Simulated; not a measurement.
# PtCdN6C6, LDA: a self-consistent calculation at fixed positions

Program: an electronic-structure code (development build), plane waves with its own PAW datasets. The cell is strained, with displaced atoms. It was generated, and needn't be a real material.

## Input

Lengths are in Å, energies in eV and positions fractional. Keys for the starting density, mixing and convergence are left out.

```yaml
crystal:
  lattice:
    - [-0.06870121, 5.54073062, 5.42484735]
    - [5.31570949, 0.02842671, 5.32771943]
    - [5.31387576, 5.44176897, 0.03026044]
  atoms:
    - { symbol: Pt, position: [0.98761906, 0.0088215, 0.001744] }
    - { symbol: Cd, position: [0.49540373, 0.48348011, 0.51090132] }
    - { symbol: "N", position: [0.72971234, 0.7145363, 0.28149371] }
    - { symbol: "N", position: [0.27445679, 0.28134877, 0.70696299] }
    - { symbol: "N", position: [0.27622892, 0.72474369, 0.71464795] }
    - { symbol: "N", position: [0.71895248, 0.29326349, 0.28282753] }
    - { symbol: "N", position: [0.71833612, 0.30362151, 0.70167083] }
    - { symbol: "N", position: [0.27924295, 0.70770277, 0.3077894] }
    - { symbol: C, position: [0.81058804, 0.7954074, 0.1970981] }
    - { symbol: C, position: [0.17233215, 0.17749006, 0.82449406] }
    - { symbol: C, position: [0.19933922, 0.80393861, 0.81041927] }
    - { symbol: C, position: [0.82177229, 0.17676594, 0.16822113] }
    - { symbol: C, position: [0.79670861, 0.17976602, 0.82528831] }
    - { symbol: C, position: [0.18040114, 0.81714567, 0.18660203] }
kpoints:
  mp_grid: { grid: [3, 3, 3], shift: [0.0, 0.0, 0.5] }
magnetization:
  spin_polarized: false
scf:
  occupations: { method: fermi_dirac, width: 0.032 }
  lower_state_search: "off"
hamiltonian:
  pseudopotentials: { kind: paw }
  xc: lda
basis:
  ecutwfc: 420
```

## Result

- Free energy: -24041.8140 eV per cell, -1717.2724 eV per atom (its zero depends on the PAW datasets)
- Energy extrapolated to zero smearing: -24041.8140 eV per cell
- Valence electrons: 92
- k-points at the start of the run: 14
- Spin: not polarised

Electrons near each atom are the smooth valence density's integral over a sphere (radii in Å: Pt 1.40, Cd 1.40, N 1.02, C 1.06). The spheres may overlap, only waves up to 11 Å⁻¹ are summed, and the values aren't ionic charges.

| Atom | Electrons |
|---|---|
| Pt 1 | 18.04 |
| Cd 2 | 18.70 |
| N 3 | 6.14 |
| N 4 | 5.43 |
| N 5 | 5.91 |
| N 6 | 5.11 |
| N 7 | 5.37 |
| N 8 | 5.16 |
| C 9 | 5.94 |
| C 10 | 5.00 |
| C 11 | 5.58 |
| C 12 | 4.66 |
| C 13 | 4.78 |
| C 14 | 4.42 |

Long-wave Fourier components of the smooth valence density, as its integral over the cell times exp(-iG·r), in electrons:

| h k l | d, Å | Re | Im |
|---|---|---|---|
| 1 0 0 | 6.331 | 1.03 | 0.88 |
| 1 1 1 | 6.224 | 0.69 | -0.23 |
| 0 1 0 | 6.181 | -0.76 | -2.03 |
| 0 0 1 | 6.180 | -0.79 | 0.92 |
| 1 0 1 | 5.476 | 51.2 | 0.68 |
| 1 1 0 | 5.360 | 50.0 | 1.83 |
| 0 1 1 | 5.348 | 50.6 | -0.73 |
| 2 1 1 | 3.876 | 19.0 | 1.68 |
| 1 -1 0 | 3.851 | 19.7 | -0.40 |
| 1 0 -1 | 3.809 | 19.1 | 3.85 |
| 1 1 2 | 3.802 | 20.7 | 0.84 |
| 0 1 -1 | 3.786 | 20.3 | 0.94 |
| 1 2 1 | 3.763 | 18.9 | 0.78 |
| 2 0 1 | 3.325 | 0.00 | 1.24 |

This state isn't known to be the ground state.
